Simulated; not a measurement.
# MoBr6Cs2, a composed functional +U: a self-consistent calculation at fixed positions

Program: an electronic-structure code (development build), plane waves with its own PAW datasets. The cell is a known structure type with other elements put in, at an estimated volume. It was generated, and needn't be a real material.

## Input

Lengths are in Å, energies in eV and positions fractional. Keys for the starting density, mixing and convergence are left out.

```yaml
crystal:
  lattice:
    - [0.0, 5.295201, 5.295201]
    - [5.295201, 0.0, 5.295201]
    - [5.295201, 5.295201, 0.0]
  atoms:
    - { symbol: Mo, position: [0.0, 0.0, 0.0] }
    - { symbol: Br, position: [0.761, 0.239, 0.239] }
    - { symbol: Br, position: [0.239, 0.761, 0.239] }
    - { symbol: Br, position: [0.239, 0.761, 0.761] }
    - { symbol: Br, position: [0.761, 0.239, 0.761] }
    - { symbol: Br, position: [0.239, 0.239, 0.761] }
    - { symbol: Br, position: [0.761, 0.761, 0.239] }
    - { symbol: Cs, position: [0.25, 0.25, 0.25] }
    - { symbol: Cs, position: [0.75, 0.75, 0.75] }
kpoints:
  mp_grid: { grid: [3, 3, 3], shift: [0.0, 0.0, 0.0] }
magnetization:
  spin_polarized: false
scf:
  occupations: { method: fermi_dirac }
  lower_state_search: "off"
hamiltonian:
  pseudopotentials: { kind: paw }
  xc:
    exchange: { pbe: { weight: 1.0, kappa: 1.189, mu: 0.1363 } }
    correlation: pbesol
  hubbard:
    projectors: all-electron-ortho-atomic
    sites: [{ species: Mo, l: d, u_eff: 1.02 }]
basis:
  ecutwfc: 420
```

## Result

- Free energy: -32593.8290 eV per cell, -3621.5366 eV per atom (its zero depends on the PAW datasets)
- Energy extrapolated to zero smearing: -32593.6795 eV per cell
- Valence electrons: 74
- k-points at the start of the run: 4
- Spin: not polarised

Electrons near each atom are the smooth valence density's integral over a sphere (radii in Å: Mo 1.40, Br 1.40, Cs 1.40). The spheres may overlap, only waves up to 11 Å⁻¹ are summed, and the values aren't ionic charges.

| Atom | Electrons |
|---|---|
| Mo 1 | 12.51 |
| Br 2 | 6.10 |
| Br 3 | 6.10 |
| Br 4 | 6.10 |
| Br 5 | 6.10 |
| Br 6 | 6.10 |
| Br 7 | 6.10 |
| Cs 8 | 6.69 |
| Cs 9 | 6.69 |

Eigenvalues of the Hubbard occupation matrices (for one spin):

- Mo 1 4d: 0.44 0.44 0.52 0.52 0.52

Long-wave Fourier components of the smooth valence density, as its integral over the cell times exp(-iG·r), in electrons:

| h k l | d, Å | Re | Im |
|---|---|---|---|
| 0 0 1 | 6.114 | 14.1 | 0.00 |
| 0 1 0 | 6.114 | 14.1 | 0.00 |
| 1 0 0 | 6.114 | 14.1 | 0.00 |
| 1 1 1 | 6.114 | 14.1 | 0.00 |
| 0 1 1 | 5.295 | 9.75 | 0.00 |
| 1 0 1 | 5.295 | 9.75 | 0.00 |
| 1 1 0 | 5.295 | 9.75 | 0.00 |
| 1 2 1 | 3.744 | 9.92 | 0.00 |
| 2 1 1 | 3.744 | 9.92 | 0.00 |
| 0 1 -1 | 3.744 | 9.92 | 0.00 |
| 1 0 -1 | 3.744 | 9.92 | 0.00 |
| 1 1 2 | 3.744 | 9.92 | 0.00 |
| 1 -1 0 | 3.744 | 9.92 | 0.00 |
| 0 1 2 | 3.193 | 7.62 | 0.00 |

This state isn't known to be the ground state.
